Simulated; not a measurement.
# Cl, r2SCAN: a self-consistent calculation at fixed positions

Program: an electronic-structure code (development build), plane waves with its own PAW datasets. The system is an isolated atom, molecule or cluster in a periodic box.

## Input

Lengths are in Å, energies in eV and positions fractional. Keys for the starting density, mixing and convergence are left out.

```yaml
crystal:
  lattice:
    - [10.617028, 0.0, 0.0]
    - [0.0, 10.617028, 0.0]
    - [0.0, 0.0, 10.617028]
  atoms:
    - { symbol: Cl, position: [0.5, 0.5, 0.5], spin: 1.0 }
kpoints:
  mp_grid: { grid: [1, 1, 1], shift: [0.0, 0.0, 0.0] }
magnetization:
  spin_polarized: true
scf:
  occupations: { method: gaussian, width: 0.0875 }
hamiltonian:
  pseudopotentials: { kind: paw }
  xc: r2scan
basis:
  ecutwfc: 500
```

## Result

- Free energy: -1082.2201 eV per cell, -1082.2201 eV per atom (its zero depends on the PAW datasets)
- Energy extrapolated to zero smearing: -1082.2201 eV per cell
- Valence electrons: 7
- k-points at the start of the run: 1 (the crystal's symmetry wasn't imposed)
- Spin: collinear
- Total spin moment of the cell: about 1.0 μB

Electrons near each atom are the smooth valence density's integral over a sphere (radii in Å: Cl 1.28). The spheres may overlap, only waves up to 11 Å⁻¹ are summed, and the values aren't ionic charges. The spin moments are the program's own, from other spheres that don't overlap.

| Atom | Electrons | Spin moment, μB |
|---|---|---|
| Cl 1 | 5.83 | 1.00 |

Long-wave Fourier components of the smooth valence density, as its integral over the cell times exp(-iG·r), in electrons:

| h k l | d, Å | Re | Im |
|---|---|---|---|
| 0 0 1 | 10.617 | -6.60 | 0.00 |
| 0 1 0 | 10.617 | -6.60 | 0.00 |
| 1 0 0 | 10.617 | -6.57 | 0.00 |
| 0 1 1 | 7.507 | 6.16 | 0.00 |
| 0 1 -1 | 7.507 | 6.30 | 0.00 |
| 1 0 1 | 7.507 | 6.20 | 0.00 |
| 1 0 -1 | 7.507 | 6.20 | 0.00 |
| 1 1 0 | 7.507 | 6.20 | 0.00 |
| 1 -1 0 | 7.507 | 6.20 | 0.00 |
| 1 1 1 | 6.130 | -5.79 | 0.00 |
| 1 1 -1 | 6.130 | -5.92 | 0.00 |
| 1 -1 1 | 6.130 | -5.92 | 0.00 |
| 1 -1 -1 | 6.130 | -5.79 | 0.00 |
| 0 0 2 | 5.309 | 5.56 | 0.00 |

This state isn't known to be the ground state.
